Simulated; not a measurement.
# Ir4Cm2, PBE +U with spin-orbit coupling: a self-consistent calculation at fixed positions

Program: an electronic-structure code (development build), plane waves with its own PAW datasets. The cell matches entry 1524325 of the Crystallography Open Database, at 0.991 times its volume per atom.

## Input

Lengths are in Å, energies in eV and positions fractional. Keys for the starting density, mixing and convergence are left out.

```yaml
crystal:
  lattice:
    - [0.0, 3.769126, 3.769126]
    - [3.769126, 0.0, 3.769126]
    - [3.769126, 3.769126, 0.0]
  atoms:
    - { symbol: Ir, position: [0.625, 0.625, 0.625] }
    - { symbol: Ir, position: [0.125, 0.625, 0.625] }
    - { symbol: Ir, position: [0.625, 0.625, 0.125] }
    - { symbol: Ir, position: [0.625, 0.125, 0.625] }
    - { symbol: Cm, position: [0.0, 0.0, 0.0] }
    - { symbol: Cm, position: [0.25, 0.25, 0.25] }
kpoints:
  mp_grid: { grid: [4, 4, 4], shift: [0.0, 0.0, 0.0] }
magnetization:
  noncollinear: true
  spin_orbit: true
scf:
  occupations: { method: gaussian, width: 0.0897 }
hamiltonian:
  pseudopotentials: { kind: paw_fr }
  xc: pbe
  hubbard:
    projectors: all-electron-ortho-atomic
    sites: [{ species: Ir, l: d, u_eff: 6.4 }]
basis:
  ecutwfc: 420
```

## Result

- Free energy: -80461.6870 eV per cell, -13410.2812 eV per atom (its zero depends on the PAW datasets)
- Energy extrapolated to zero smearing: -80461.6557 eV per cell
- Valence electrons: 104
- k-points at the start of the run: 8
- Spin: spinor wavefunctions, with every site's spin moment under 0.01 μB

Electrons near each atom are the smooth valence density's integral over a sphere (radii in Å: Ir 1.40, Cm 1.40). The spheres may overlap, only waves up to 11 Å⁻¹ are summed, and the values aren't ionic charges.

| Atom | Electrons |
|---|---|
| Ir 1 | 16.27 |
| Ir 2 | 16.27 |
| Ir 3 | 16.27 |
| Ir 4 | 16.27 |
| Cm 5 | 15.42 |
| Cm 6 | 15.42 |

Eigenvalues of the Hubbard occupation matrices (spin and orbital together):

- Ir 1 5d: 0.70 0.70 0.74 0.74 0.82 0.82 0.88 0.88 0.90 0.90
- Ir 2 5d: 0.70 0.70 0.74 0.74 0.82 0.82 0.88 0.88 0.90 0.90
- Ir 3 5d: 0.70 0.70 0.74 0.74 0.82 0.82 0.88 0.88 0.90 0.90
- Ir 4 5d: 0.70 0.70 0.74 0.74 0.82 0.82 0.88 0.88 0.90 0.90

Long-wave Fourier components of the smooth valence density, as its integral over the cell times exp(-iG·r), in electrons:

| h k l | d, Å | Re | Im |
|---|---|---|---|
| 0 0 1 | 4.352 | -5.66 | 5.66 |
| 0 1 0 | 4.352 | -5.66 | 5.66 |
| 1 0 0 | 4.352 | -5.66 | 5.66 |
| 1 1 1 | 4.352 | -5.66 | -5.66 |
| 0 1 -1 | 2.665 | 16.5 | 0.00 |
| 1 0 -1 | 2.665 | 16.5 | 0.00 |
| 1 1 2 | 2.665 | 16.5 | 0.00 |
| 1 2 1 | 2.665 | 16.5 | 0.00 |
| 1 -1 0 | 2.665 | 16.5 | 0.00 |
| 2 1 1 | 2.665 | 16.5 | 0.00 |
| 0 1 2 | 2.273 | 16.8 | 16.8 |
| 0 2 1 | 2.273 | 16.8 | 16.8 |
| 1 0 2 | 2.273 | 16.8 | 16.8 |
| 1 1 -1 | 2.273 | 16.8 | -16.8 |

A later search on this cell and these settings reached a lower state, so the state above isn't the ground state. An open f shell has many self-consistent states, and a run often ends in a higher one.
